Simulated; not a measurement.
# F6ZrTa, r2SCAN: a self-consistent calculation at fixed positions

Program: an electronic-structure code (development build), plane waves with its own PAW datasets. The cell is a known structure type with other elements put in, at an estimated volume. It was generated, and needn't be a real material.

## Input

Lengths are in Å, energies in eV and positions fractional. Keys for the starting density, mixing and convergence are left out.

```yaml
crystal:
  lattice:
    - [0.0, 4.092864, 4.092864]
    - [4.092864, 0.0, 4.092864]
    - [4.092864, 4.092864, 0.0]
  atoms:
    - { symbol: F, position: [0.24575, 0.75425, 0.24575] }
    - { symbol: F, position: [0.24575, 0.75425, 0.75425] }
    - { symbol: F, position: [0.75425, 0.24575, 0.75425] }
    - { symbol: F, position: [0.75425, 0.24575, 0.24575] }
    - { symbol: F, position: [0.24575, 0.24575, 0.75425] }
    - { symbol: F, position: [0.75425, 0.75425, 0.24575] }
    - { symbol: Zr, position: [0.0, 0.0, 0.0] }
    - { symbol: Ta, position: [0.5, 0.5, 0.5] }
kpoints:
  mp_grid: { grid: [4, 4, 4], shift: [0.0, 0.0, 0.0] }
magnetization:
  spin_polarized: false
scf:
  occupations: { method: gaussian, width: 0.1237 }
  lower_state_search: "off"
hamiltonian:
  pseudopotentials: { kind: paw }
  xc: r2scan
basis:
  ecutwfc: 500
```

## Result

- Free energy: -19004.7618 eV per cell, -2375.5952 eV per atom (its zero depends on the PAW datasets)
- Energy extrapolated to zero smearing: -19004.7393 eV per cell
- Valence electrons: 67
- k-points at the start of the run: 8
- Spin: not polarised

Electrons near each atom are the smooth valence density's integral over a sphere (radii in Å: F 0.96, Zr 1.40, Ta 1.40). The spheres may overlap, only waves up to 11 Å⁻¹ are summed, and the values aren't ionic charges.

| Atom | Electrons |
|---|---|
| F 1 | 6.81 |
| F 2 | 6.81 |
| F 3 | 6.81 |
| F 4 | 6.81 |
| F 5 | 6.81 |
| F 6 | 6.81 |
| Zr 7 | 10.65 |
| Ta 8 | 11.38 |

Long-wave Fourier components of the smooth valence density, as its integral over the cell times exp(-iG·r), in electrons:

| h k l | d, Å | Re | Im |
|---|---|---|---|
| 0 0 1 | 4.726 | 0.10 | 0.00 |
| 0 1 0 | 4.726 | 0.10 | 0.00 |
| 1 0 0 | 4.726 | 0.10 | 0.00 |
| 1 1 1 | 4.726 | 0.10 | 0.00 |
| 0 1 1 | 4.093 | 28.7 | 0.00 |
| 1 0 1 | 4.093 | 28.7 | 0.00 |
| 1 1 0 | 4.093 | 28.7 | 0.00 |
| 0 1 -1 | 2.894 | 1.24 | 0.00 |
| 1 0 -1 | 2.894 | 1.24 | 0.00 |
| 1 1 2 | 2.894 | 1.24 | 0.00 |
| 1 2 1 | 2.894 | 1.24 | 0.00 |
| 1 -1 0 | 2.894 | 1.24 | 0.00 |
| 2 1 1 | 2.894 | 1.24 | 0.00 |
| 0 1 2 | 2.468 | -0.78 | 0.00 |

This state isn't known to be the ground state.
